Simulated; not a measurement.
# Cs2FeF6Na, PBE +U: a self-consistent calculation at fixed positions

Program: an electronic-structure code (development build), plane waves with its own PAW datasets. The cell matches entry 1540079 of the Crystallography Open Database, at 1.013 times its volume per atom.

## Input

Lengths are in Å, energies in eV and positions fractional. Keys for the starting density, mixing and convergence are left out.

```yaml
crystal:
  lattice:
    - [0.0, 4.38850799, 4.38850799]
    - [4.38850799, 0.0, 4.38850799]
    - [4.38850799, 4.38850799, 0.0]
  atoms:
    - { symbol: Cs, position: [0.25, 0.25, 0.25] }
    - { symbol: Cs, position: [0.75, 0.75, 0.75] }
    - { symbol: Fe, position: [0.0, 0.0, 0.0] }
    - { symbol: F, position: [0.7769, 0.2231, 0.2231] }
    - { symbol: F, position: [0.2231, 0.7769, 0.2231] }
    - { symbol: F, position: [0.2231, 0.7769, 0.7769] }
    - { symbol: F, position: [0.7769, 0.2231, 0.7769] }
    - { symbol: F, position: [0.2231, 0.2231, 0.7769] }
    - { symbol: F, position: [0.7769, 0.7769, 0.2231] }
    - { symbol: Na, position: [0.5, 0.5, 0.5] }
kpoints:
  mp_grid: { grid: [4, 4, 4], shift: [0.0, 0.0, 0.0] }
magnetization:
  spin_polarized: true
scf:
  occupations: { method: fermi_dirac, width: 0.1215 }
hamiltonian:
  pseudopotentials: { kind: paw }
  xc: pbe
  hubbard:
    projectors: all-electron-ortho-atomic
    sites: [{ species: Fe, l: d, u_eff: 5.1 }]
basis:
  ecutwfc: 420
```

## Result

- Free energy: -22166.3948 eV per cell, -2216.6395 eV per atom (its zero depends on the PAW datasets)
- Energy extrapolated to zero smearing: -22166.3948 eV per cell
- Valence electrons: 85
- k-points at the start of the run: 8
- Spin: collinear
- Total spin moment of the cell: about 5.0 μB

Electrons near each atom are the smooth valence density's integral over a sphere (radii in Å: Cs 1.40, Fe 1.40, F 0.96, Na 1.40). The spheres may overlap, only waves up to 11 Å⁻¹ are summed, and the values aren't ionic charges. The spin moments are the program's own, from other spheres that don't overlap.

| Atom | Electrons | Spin moment, μB |
|---|---|---|
| Cs 1 | 6.72 | 0.00 |
| Cs 2 | 6.72 | 0.00 |
| Fe 3 | 15.81 | 4.05 |
| F 4 | 6.72 | 0.09 |
| F 5 | 6.72 | 0.09 |
| F 6 | 6.72 | 0.09 |
| F 7 | 6.72 | 0.09 |
| F 8 | 6.72 | 0.09 |
| F 9 | 6.72 | 0.09 |
| Na 10 | 8.25 | 0.00 |

Eigenvalues of the Hubbard occupation matrices (spin up; spin down):

- Fe 3 3d: 0.99 0.99 1.00 1.00 1.00; 0.08 0.08 0.08 0.21 0.21

Long-wave Fourier components of the smooth valence density, as the integral over the cell of the density times exp(-iG·r), in electrons:

| h k l | d, Å | Re | Im |
|---|---|---|---|
| 0 0 1 | 5.067 | 12.4 | 0.00 |
| 0 1 0 | 5.067 | 12.4 | 0.00 |
| 1 0 0 | 5.067 | 12.4 | 0.00 |
| 1 1 1 | 5.067 | 12.4 | 0.00 |
| 0 1 1 | 4.388 | 23.5 | 0.00 |
| 1 0 1 | 4.388 | 23.5 | 0.00 |
| 1 1 0 | 4.388 | 23.5 | 0.00 |
| 0 1 -1 | 3.103 | 14.4 | 0.00 |
| 1 0 -1 | 3.103 | 14.4 | 0.00 |
| 1 1 2 | 3.103 | 14.4 | 0.00 |
| 1 2 1 | 3.103 | 14.4 | 0.00 |
| 1 -1 0 | 3.103 | 14.4 | 0.00 |
| 2 1 1 | 3.103 | 14.4 | 0.00 |
| 0 1 2 | 2.646 | 2.43 | 0.00 |

This state isn't known to be the ground state.
